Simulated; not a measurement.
# TmHg2BrO4, PBE: a self-consistent calculation at fixed positions

Program: an electronic-structure code (development build), plane waves with its own PAW datasets. The cell is a known structure type with other elements put in, at an estimated volume. It was generated, and needn't be a real material.

## Input

Lengths are in Å, energies in eV and positions fractional. Keys for the starting density, mixing and convergence are left out.

```yaml
crystal:
  lattice:
    - [3.801125, 0.0, 0.0]
    - [0.0, 3.801125, 0.0]
    - [0.0, 0.0, 9.01492]
  atoms:
    - { symbol: Tm, position: [0.0, 0.0, 0.0] }
    - { symbol: Hg, position: [0.5, 0.5, 0.7282] }
    - { symbol: Hg, position: [0.5, 0.5, 0.2718] }
    - { symbol: Br, position: [0.0, 0.0, 0.5] }
    - { symbol: O, position: [0.5, 0.0, 0.853] }
    - { symbol: O, position: [0.0, 0.5, 0.853] }
    - { symbol: O, position: [0.5, 0.0, 0.147] }
    - { symbol: O, position: [0.0, 0.5, 0.147] }
kpoints:
  mp_grid: { grid: [5, 5, 2], shift: [0.5, 0.5, 0.5] }
magnetization:
  spin_polarized: false
scf:
  occupations: { method: fermi_dirac }
  lower_state_search: "off"
hamiltonian:
  pseudopotentials: { kind: paw }
  xc: pbe
basis:
  ecutwfc: 420
```

## Result

- Free energy: -45587.7449 eV per cell, -5698.4681 eV per atom (its zero depends on the PAW datasets)
- Energy extrapolated to zero smearing: -45587.5258 eV per cell
- Valence electrons: 94
- k-points at the start of the run: 6
- Spin: not polarised

Electrons near each atom are the smooth valence density's integral over a sphere (radii in Å: Tm 1.40, Hg 1.40, Br 1.40, O 0.95). The spheres may overlap, only waves up to 11 Å⁻¹ are summed, and the values aren't ionic charges.

| Atom | Electrons |
|---|---|
| Tm 1 | 20.98 |
| Hg 2 | 18.55 |
| Hg 3 | 18.55 |
| Br 4 | 5.97 |
| O 5 | 5.58 |
| O 6 | 5.58 |
| O 7 | 5.58 |
| O 8 | 5.58 |

Long-wave Fourier components of the smooth valence density, as its integral over the cell times exp(-iG·r), in electrons:

| h k l | d, Å | Re | Im |
|---|---|---|---|
| 0 0 1 | 9.015 | 24.3 | 0.00 |
| 0 0 2 | 4.508 | -12.8 | 0.00 |
| 0 1 0 | 3.801 | -7.44 | 0.00 |
| 1 0 0 | 3.801 | -7.44 | 0.00 |
| 0 1 1 | 3.502 | 17.2 | 0.00 |
| 0 1 -1 | 3.502 | 17.2 | 0.00 |
| 1 0 1 | 3.502 | 17.2 | 0.00 |
| 1 0 -1 | 3.502 | 17.2 | 0.00 |
| 0 0 3 | 3.005 | 6.19 | 0.00 |
| 0 1 2 | 2.906 | 41.4 | 0.00 |
| 0 1 -2 | 2.906 | 41.4 | 0.00 |
| 1 0 2 | 2.906 | 41.4 | 0.00 |
| 1 0 -2 | 2.906 | 41.4 | 0.00 |
| 1 1 0 | 2.688 | 23.0 | 0.00 |

This state isn't known to be the ground state.
